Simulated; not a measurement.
# Lu2Ni4, a composed functional: a self-consistent calculation at fixed positions

Program: an electronic-structure code (development build), plane waves with its own PAW datasets. The cell matches entry 1522270 of the Crystallography Open Database, at 0.988 times its volume per atom.

## Input

Lengths are in Å, energies in eV and positions fractional. Keys for the starting density, mixing and convergence are left out.

```yaml
crystal:
  lattice:
    - [0.0, 3.527511, 3.527511]
    - [3.527511, 0.0, 3.527511]
    - [3.527511, 3.527511, 0.0]
  atoms:
    - { symbol: Lu, position: [0.0, 0.0, 0.0] }
    - { symbol: Lu, position: [0.25, 0.25, 0.25] }
    - { symbol: Ni, position: [0.625, 0.625, 0.625] }
    - { symbol: Ni, position: [0.125, 0.625, 0.625] }
    - { symbol: Ni, position: [0.625, 0.625, 0.125] }
    - { symbol: Ni, position: [0.625, 0.125, 0.625] }
kpoints:
  mp_grid: { grid: [5, 5, 5], shift: [0.0, 0.0, 0.0] }
magnetization:
  spin_polarized: false
scf:
  occupations: { method: fermi_dirac, width: 0.0195 }
  lower_state_search: "off"
hamiltonian:
  pseudopotentials: { kind: paw }
  xc: { exchange: rpbe, correlation: lyp }
basis:
  ecutwfc: 420
```

## Result

- Free energy: -52850.0964 eV per cell, -8808.3494 eV per atom (its zero depends on the PAW datasets)
- Energy extrapolated to zero smearing: -52850.0901 eV per cell
- Valence electrons: 122
- k-points at the start of the run: 10
- Spin: not polarised

Electrons near each atom are the smooth valence density's integral over a sphere (radii in Å: Lu 1.40, Ni 1.38). The spheres may overlap, only waves up to 11 Å⁻¹ are summed, and the values aren't ionic charges.

| Atom | Electrons |
|---|---|
| Lu 1 | 22.97 |
| Lu 2 | 22.97 |
| Ni 3 | 17.86 |
| Ni 4 | 17.86 |
| Ni 5 | 17.86 |
| Ni 6 | 17.86 |

Long-wave Fourier components of the smooth valence density, as its integral over the cell times exp(-iG·r), in electrons:

| h k l | d, Å | Re | Im |
|---|---|---|---|
| 0 0 1 | 4.073 | -1.81 | 1.81 |
| 0 1 0 | 4.073 | -1.81 | 1.81 |
| 1 0 0 | 4.073 | -1.81 | 1.81 |
| 1 1 1 | 4.073 | -1.81 | -1.81 |
| 0 1 -1 | 2.494 | 30.4 | 0.00 |
| 1 0 -1 | 2.494 | 30.4 | 0.00 |
| 1 1 2 | 2.494 | 30.4 | 0.00 |
| 1 2 1 | 2.494 | 30.4 | 0.00 |
| 1 -1 0 | 2.494 | 30.4 | 0.00 |
| 2 1 1 | 2.494 | 30.4 | 0.00 |
| 0 1 2 | 2.127 | 28.9 | 28.9 |
| 0 2 1 | 2.127 | 28.9 | 28.9 |
| 1 0 2 | 2.127 | 28.9 | 28.9 |
| 1 1 -1 | 2.127 | 28.9 | -28.9 |

This state isn't known to be the ground state.
